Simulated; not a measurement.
# Se2YRb, r2SCAN: a self-consistent calculation at fixed positions

Program: an electronic-structure code (development build), plane waves with its own PAW datasets. The cell is a known structure type with other elements put in, at an estimated volume, with no exact symmetry. It was generated, and needn't be a real material.

## Input

Lengths are in Å, energies in eV and positions fractional. Keys for the starting density, mixing and convergence are left out.

```yaml
crystal:
  lattice:
    - [2.06764076, 3.58277397, 0.00012061]
    - [-2.06633187, 3.58201868, -0.00200881]
    - [0.00348675, -2.39027171, 7.61017077]
  atoms:
    - { symbol: Se, position: [0.212519, 0.265831, 0.690239] }
    - { symbol: Se, position: [0.706614, 0.809172, 0.271654] }
    - { symbol: "Y", position: [0.51355, 0.463699, 0.52894] }
    - { symbol: Rb, position: [0.042437, 0.984468, 0.991832] }
kpoints:
  mp_grid: { grid: [5, 5, 3], shift: [0.0, 0.0, 0.5] }
magnetization:
  spin_polarized: false
scf:
  occupations: { method: fermi_dirac }
  lower_state_search: "off"
hamiltonian:
  pseudopotentials: { kind: paw }
  xc: r2scan
basis:
  ecutwfc: 500
```

## Result

- Free energy: -18100.9014 eV per cell, -4525.2254 eV per atom (its zero depends on the PAW datasets)
- Energy extrapolated to zero smearing: -18100.9014 eV per cell
- Valence electrons: 52
- k-points at the start of the run: 38
- Spin: not polarised

Electrons near each atom are the smooth valence density's integral over a sphere (radii in Å: Se 1.40, Y 1.40, Rb 1.40). The spheres may overlap, only waves up to 11 Å⁻¹ are summed, and the values aren't ionic charges.

| Atom | Electrons |
|---|---|
| Se 1 | 15.35 |
| Se 2 | 15.10 |
| Y 3 | 8.89 |
| Rb 4 | 7.52 |

Long-wave Fourier components of the smooth valence density, as its integral over the cell times exp(-iG·r), in electrons:

| h k l | d, Å | Re | Im |
|---|---|---|---|
| 0 0 1 | 7.609 | -9.14 | 1.05 |
| 0 0 2 | 3.805 | -9.85 | -6.95 |
| 1 1 -1 | 3.539 | 2.45 | -3.39 |
| 1 0 0 | 3.538 | -1.67 | -0.93 |
| 0 1 0 | 3.536 | 2.23 | -1.73 |
| 1 1 0 | 3.417 | -12.9 | -0.36 |
| 0 1 -1 | 3.417 | -11.8 | 10.8 |
| 1 0 -1 | 3.416 | -12.1 | -4.02 |
| 1 1 -2 | 3.035 | 28.6 | -3.10 |
| 1 0 1 | 3.034 | 29.3 | 5.60 |
| 0 1 1 | 3.031 | 29.8 | -1.48 |
| 0 1 -2 | 2.819 | 6.68 | -6.32 |
| 1 1 1 | 2.818 | 6.56 | 0.76 |
| 1 0 -2 | 2.817 | 9.53 | -2.54 |

This state isn't known to be the ground state.
